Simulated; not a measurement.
# GaBaGeH, a composed functional: a self-consistent calculation at fixed positions

Program: an electronic-structure code (development build), plane waves with its own PAW datasets. The cell is a slab in vacuum. It was generated, and needn't be a real material.

## Input

Lengths are in Å, energies in eV and positions fractional. Keys for the starting density, mixing and convergence are left out.

```yaml
crystal:
  lattice:
    - [4.470902, 0.0, 0.0]
    - [0.002391, 5.271859, 0.0]
    - [0.0, 0.0, 19.34910071]
  atoms:
    - { symbol: Ga, position: [0.06032, 0.580185, 0.5092588] }
    - { symbol: Ba, position: [0.563054, 0.964844, 0.5607031] }
    - { symbol: Ge, position: [0.558286, 0.4459, 0.4392969] }
    - { symbol: H, position: [0.100198, 0.889717, 0.50045] }
kpoints:
  mp_grid: { grid: [4, 4, 1], shift: [0.0, 0.5, 0.0] }
magnetization:
  spin_polarized: false
scf:
  occupations: { method: fermi_dirac }
  lower_state_search: "off"
hamiltonian:
  pseudopotentials: { kind: paw }
  xc:
    exchange: { pbe: { weight: 1.0, kappa: 0.825, mu: 0.1647 } }
    correlation: pbe
efield:
  axis: 3
  dipole_correction: true
  amplitude: 0.008
basis:
  ecutwfc: 420
```

## Result

- Free energy: -13935.6553 eV per cell, -3483.9138 eV per atom (its zero depends on the PAW datasets)
- Energy extrapolated to zero smearing: -13935.6109 eV per cell
- Valence electrons: 38
- k-points at the start of the run: 8
- Spin: not polarised

Electrons near each atom are the smooth valence density's integral over a sphere (radii in Å: Ga 1.40, Ba 1.40, Ge 1.40, H 0.66). The spheres may overlap, only waves up to 11 Å⁻¹ are summed, and the values aren't ionic charges.

| Atom | Electrons |
|---|---|
| Ga 1 | 12.04 |
| Ba 2 | 7.38 |
| Ge 3 | 12.56 |
| H 4 | 0.67 |

Long-wave Fourier components of the smooth valence density, as the integral over the cell of the density times exp(-iG·r), in electrons:

| h k l | d, Å | Re | Im |
|---|---|---|---|
| 0 0 1 | 19.349 | -35.7 | -0.89 |
| 0 0 2 | 9.675 | 29.5 | 1.81 |
| 0 0 3 | 6.450 | -21.2 | -2.57 |
| 0 1 0 | 5.272 | -14.3 | 3.48 |
| 0 1 1 | 5.086 | 11.5 | 2.21 |
| 0 1 -1 | 5.086 | 16.3 | -9.42 |
| 0 0 4 | 4.837 | 12.6 | 2.88 |
| 0 1 2 | 4.629 | -8.31 | -6.35 |
| 0 1 -2 | 4.629 | -16.9 | 14.3 |
| 1 0 0 | 4.471 | -5.28 | 1.82 |
| 1 0 1 | 4.356 | 5.03 | 1.30 |
| 1 0 -1 | 4.356 | 3.11 | -3.98 |
| 0 1 3 | 4.082 | 5.20 | 8.07 |
| 0 1 -3 | 4.082 | 16.0 | -17.0 |

This state isn't known to be the ground state.
